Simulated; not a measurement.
# Ge6P4, PBE: a self-consistent calculation at fixed positions

Program: an electronic-structure code (development build), plane waves with its own PAW datasets. The cell is a known structure type with other elements put in, at an estimated volume. It was generated, and needn't be a real material.

## Input

Lengths are in Å, energies in eV and positions fractional. Keys for the starting density, mixing and convergence are left out.

```yaml
crystal:
  lattice:
    - [6.035214, 0.0, 0.0]
    - [0.0, 6.035214, 0.0]
    - [0.0, 0.0, 6.035214]
  atoms:
    - { symbol: Ge, position: [0.0, 0.5, 0.5] }
    - { symbol: Ge, position: [0.0, 0.5, 0.0] }
    - { symbol: Ge, position: [0.5, 0.0, 0.5] }
    - { symbol: Ge, position: [0.0, 0.0, 0.5] }
    - { symbol: Ge, position: [0.5, 0.0, 0.0] }
    - { symbol: Ge, position: [0.5, 0.5, 0.0] }
    - { symbol: P, position: [0.25, 0.25, 0.25] }
    - { symbol: P, position: [0.25, 0.75, 0.75] }
    - { symbol: P, position: [0.75, 0.75, 0.25] }
    - { symbol: P, position: [0.75, 0.25, 0.75] }
kpoints:
  mp_grid: { grid: [3, 3, 3], shift: [0.0, 0.0, 0.0] }
magnetization:
  spin_polarized: false
scf:
  occupations: { method: cold, width: 0.085 }
  lower_state_search: "off"
hamiltonian:
  pseudopotentials: { kind: paw }
  xc: pbe
basis:
  ecutwfc: 420
```

## Result

- Free energy: -28788.5546 eV per cell, -2878.8555 eV per atom (its zero depends on the PAW datasets)
- Energy extrapolated to zero smearing: -28788.5543 eV per cell
- Valence electrons: 104
- k-points at the start of the run: 4
- Spin: not polarised

Electrons near each atom are the smooth valence density's integral over a sphere (radii in Å: Ge 1.40, P 1.39). The spheres may overlap, only waves up to 11 Å⁻¹ are summed, and the values aren't ionic charges.

| Atom | Electrons |
|---|---|
| Ge 1 | 12.78 |
| Ge 2 | 12.78 |
| Ge 3 | 12.78 |
| Ge 4 | 12.78 |
| Ge 5 | 12.78 |
| Ge 6 | 12.78 |
| P 7 | 4.51 |
| P 8 | 4.51 |
| P 9 | 4.51 |
| P 10 | 4.51 |

Long-wave Fourier components of the smooth valence density, as its integral over the cell times exp(-iG·r), in electrons:

| h k l | d, Å | Re | Im |
|---|---|---|---|
| 0 1 1 | 4.268 | -22.5 | 0.00 |
| 0 1 -1 | 4.268 | -22.5 | 0.00 |
| 1 0 1 | 4.268 | -22.5 | 0.00 |
| 1 0 -1 | 4.268 | -22.5 | 0.00 |
| 1 1 0 | 4.268 | -22.5 | 0.00 |
| 1 -1 0 | 4.268 | -22.5 | 0.00 |
| 1 1 1 | 3.484 | 0.00 | 9.35 |
| 1 1 -1 | 3.484 | 0.00 | -9.35 |
| 1 -1 1 | 3.484 | 0.00 | -9.35 |
| 1 -1 -1 | 3.484 | 0.00 | 9.35 |
| 0 0 2 | 3.018 | 50.8 | 0.00 |
| 0 2 0 | 3.018 | 50.8 | 0.00 |
| 2 0 0 | 3.018 | 50.8 | 0.00 |
| 1 1 2 | 2.464 | -17.0 | 0.00 |

This state isn't known to be the ground state.
